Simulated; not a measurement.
# Ni4Si4Ca2, a composed functional: a self-consistent calculation at fixed positions

Program: an electronic-structure code (development build), plane waves with its own PAW datasets. The cell is a known structure type with other elements put in, then strained and with its atoms displaced. It was generated, and needn't be a real material.

## Input

Lengths are in Å, energies in eV and positions fractional. Keys for the starting density, mixing and convergence are left out.

```yaml
crystal:
  lattice:
    - [3.07058, 2.57367, -0.009597]
    - [2.924519, -2.396212, -0.011628]
    - [0.036996, -0.004302, -10.376399]
  atoms:
    - { symbol: Ni, position: [0.179304, 0.200362, 0.008512] }
    - { symbol: Ni, position: [0.781426, 0.803592, 0.504135] }
    - { symbol: Ni, position: [0.810551, 0.816221, 0.999342] }
    - { symbol: Ni, position: [0.205846, 0.200142, 0.504935] }
    - { symbol: Si, position: [0.300938, 0.698543, 0.437008] }
    - { symbol: Si, position: [0.680068, 0.310376, 0.930583] }
    - { symbol: Si, position: [0.697484, 0.300561, 0.569964] }
    - { symbol: Si, position: [0.315981, 0.691403, 0.06828] }
    - { symbol: Ca, position: [0.21407, 0.800274, 0.753411] }
    - { symbol: Ca, position: [0.783285, 0.202624, 0.249929] }
kpoints:
  mp_grid: { grid: [5, 5, 2], shift: [0.5, 0.5, 0.0] }
magnetization:
  spin_polarized: false
scf:
  occupations: { method: fermi_dirac, width: 0.0315 }
  lower_state_search: "off"
hamiltonian:
  pseudopotentials: { kind: paw }
  xc: { exchange: r2scan, correlation: pbesol }
basis:
  ecutwfc: 500
```

## Result

- Free energy: -29616.8556 eV per cell, -2961.6856 eV per atom (its zero depends on the PAW datasets)
- Energy extrapolated to zero smearing: -29616.8447 eV per cell
- Valence electrons: 108
- k-points at the start of the run: 26
- Spin: not polarised

Electrons near each atom are the smooth valence density's integral over a sphere (radii in Å: Ni 1.38, Si 1.40, Ca 1.40). The spheres may overlap, only waves up to 11 Å⁻¹ are summed, and the values aren't ionic charges.

| Atom | Electrons |
|---|---|
| Ni 1 | 18.76 |
| Ni 2 | 18.78 |
| Ni 3 | 18.76 |
| Ni 4 | 18.78 |
| Si 5 | 4.53 |
| Si 6 | 4.46 |
| Si 7 | 4.62 |
| Si 8 | 4.52 |
| Ca 9 | 8.43 |
| Ca 10 | 8.42 |

Long-wave Fourier components of the smooth valence density, as its integral over the cell times exp(-iG·r), in electrons:

| h k l | d, Å | Re | Im |
|---|---|---|---|
| 0 0 1 | 10.376 | 0.17 | 0.31 |
| 0 0 2 | 5.188 | 56.5 | -3.27 |
| 1 0 0 | 3.937 | 19.4 | 0.67 |
| 0 1 0 | 3.715 | 21.8 | -0.70 |
| 1 0 1 | 3.685 | 13.9 | -0.06 |
| 1 0 -1 | 3.676 | -4.56 | 0.06 |
| 0 1 1 | 3.503 | -9.28 | -0.17 |
| 0 1 -1 | 3.492 | 11.2 | -0.44 |
| 0 0 3 | 3.459 | -0.63 | 0.41 |
| 1 0 2 | 3.142 | 12.8 | -0.36 |
| 1 0 -2 | 3.130 | 15.4 | 1.50 |
| 0 1 2 | 3.028 | 12.3 | -1.25 |
| 0 1 -2 | 3.013 | 16.0 | 0.42 |
| 1 1 0 | 2.994 | -27.0 | -0.23 |

This state isn't known to be the ground state.
